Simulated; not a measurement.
# Be2O2, a composed functional: a self-consistent calculation at fixed positions

Program: an electronic-structure code (development build), plane waves with its own PAW datasets. The cell is strained, with displaced atoms. It was generated, and needn't be a real material.

## Input

Lengths are in Å, energies in eV and positions fractional. Keys for the starting density, mixing and convergence are left out.

```yaml
crystal:
  lattice:
    - [2.695727, -0.02659, 0.050034]
    - [-1.370891, 2.309233, 0.026156]
    - [0.081227, 0.095928, 4.270935]
  atoms:
    - { symbol: Be, position: [0.703921, 0.370856, 0.959676] }
    - { symbol: Be, position: [0.298972, 0.637748, 0.526611] }
    - { symbol: O, position: [0.696897, 0.380983, 0.404152] }
    - { symbol: O, position: [0.329242, 0.641369, 0.887288] }
kpoints:
  mp_grid: { grid: [8, 8, 4], shift: [0.0, 0.5, 0.0] }
magnetization:
  spin_polarized: false
scf:
  occupations: { method: gaussian, width: 0.0801 }
  lower_state_search: "off"
hamiltonian:
  pseudopotentials: { kind: paw }
  xc: { exchange: pbe, correlation: lda }
basis:
  ecutwfc: 420
```

## Result

- Free energy: -1347.8622 eV per cell, -336.9656 eV per atom (its zero depends on the PAW datasets)
- Energy extrapolated to zero smearing: -1347.8622 eV per cell
- Valence electrons: 16
- k-points at the start of the run: 128
- Spin: not polarised

Electrons near each atom are the smooth valence density's integral over a sphere (radii in Å: Be 1.31, O 0.95). The spheres may overlap, only waves up to 11 Å⁻¹ are summed, and the values aren't ionic charges.

| Atom | Electrons |
|---|---|
| Be 1 | 4.81 |
| Be 2 | 5.19 |
| O 3 | 5.97 |
| O 4 | 6.10 |

Long-wave Fourier components of the smooth valence density, as the integral over the cell of the density times exp(-iG·r), in electrons:

| h k l | d, Å | Re | Im |
|---|---|---|---|
| 0 0 1 | 4.265 | -0.43 | 0.82 |
| 1 -1 0 | 2.345 | -3.26 | 0.08 |
| 1 0 0 | 2.302 | -3.12 | 0.20 |
| 0 1 0 | 2.294 | -5.43 | 0.40 |
| 0 0 2 | 2.133 | 2.08 | 6.61 |
| 1 0 1 | 2.074 | 3.36 | -4.97 |
| 1 -1 1 | 2.064 | -3.53 | 4.43 |
| 0 1 1 | 2.059 | -2.52 | 3.48 |
| 1 -1 -1 | 2.046 | 3.78 | 4.63 |
| 0 1 -1 | 1.983 | 3.13 | 3.46 |
| 1 0 -1 | 1.980 | -3.71 | -3.86 |
| 1 0 2 | 1.609 | -0.39 | -1.20 |
| 0 1 2 | 1.598 | -1.11 | -3.09 |
| 1 -1 2 | 1.586 | -0.59 | -1.99 |

This state isn't known to be the ground state.
